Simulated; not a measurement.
# S2Pd2, PBE: a self-consistent calculation at fixed positions

Program: an electronic-structure code (development build), plane waves with its own PAW datasets. The cell is a known structure type with other elements put in, at an estimated volume. It was generated, and needn't be a real material.

## Input

Lengths are in Å, energies in eV and positions fractional. Keys for the starting density, mixing and convergence are left out.

```yaml
crystal:
  lattice:
    - [0.0, 3.533858, 0.0]
    - [3.061577, -1.766929, 0.0]
    - [-1.018165, 1.766929, -5.941225]
  atoms:
    - { symbol: S, position: [0.598, 0.902, 0.706] }
    - { symbol: S, position: [0.402, 0.098, 0.294] }
    - { symbol: Pd, position: [0.87, 0.629, 0.889] }
    - { symbol: Pd, position: [0.13, 0.371, 0.111] }
kpoints:
  mp_grid: { grid: [6, 6, 3], shift: [0.5, 0.5, 0.5] }
magnetization:
  spin_polarized: false
scf:
  occupations: { method: fermi_dirac, width: 0.0245 }
  lower_state_search: "off"
hamiltonian:
  pseudopotentials: { kind: paw }
  xc: pbe
basis:
  ecutwfc: 420
```

## Result

- Free energy: -15749.5555 eV per cell, -3937.3889 eV per atom (its zero depends on the PAW datasets)
- Energy extrapolated to zero smearing: -15749.5538 eV per cell
- Valence electrons: 48
- k-points at the start of the run: 54
- Spin: not polarised

Electrons near each atom are the smooth valence density's integral over a sphere (radii in Å: S 1.32, Pd 1.40). The spheres may overlap, only waves up to 11 Å⁻¹ are summed, and the values aren't ionic charges.

| Atom | Electrons |
|---|---|
| S 1 | 5.42 |
| S 2 | 5.42 |
| Pd 3 | 17.86 |
| Pd 4 | 17.86 |

Long-wave Fourier components of the smooth valence density, as the integral over the cell of the density times exp(-iG·r), in electrons:

| h k l | d, Å | Re | Im |
|---|---|---|---|
| 0 0 1 | 5.941 | 21.7 | 0.00 |
| 0 1 0 | 3.018 | -11.8 | 0.00 |
| 1 0 0 | 3.016 | 11.7 | 0.00 |
| 1 -1 1 | 3.016 | 11.7 | 0.00 |
| 0 0 2 | 2.971 | -0.23 | 0.00 |
| 0 1 -1 | 2.895 | 0.20 | 0.00 |
| 1 0 1 | 2.895 | -0.34 | 0.00 |
| 1 -1 0 | 2.895 | -0.34 | 0.00 |
| 0 1 1 | 2.524 | -22.4 | 0.00 |
| 1 0 -1 | 2.523 | 22.4 | 0.00 |
| 1 -1 2 | 2.523 | 22.4 | 0.00 |
| 1 0 2 | 2.322 | -8.00 | 0.00 |
| 1 -1 -1 | 2.322 | -7.99 | 0.00 |
| 0 1 -2 | 2.322 | 7.90 | 0.00 |

This state isn't known to be the ground state.
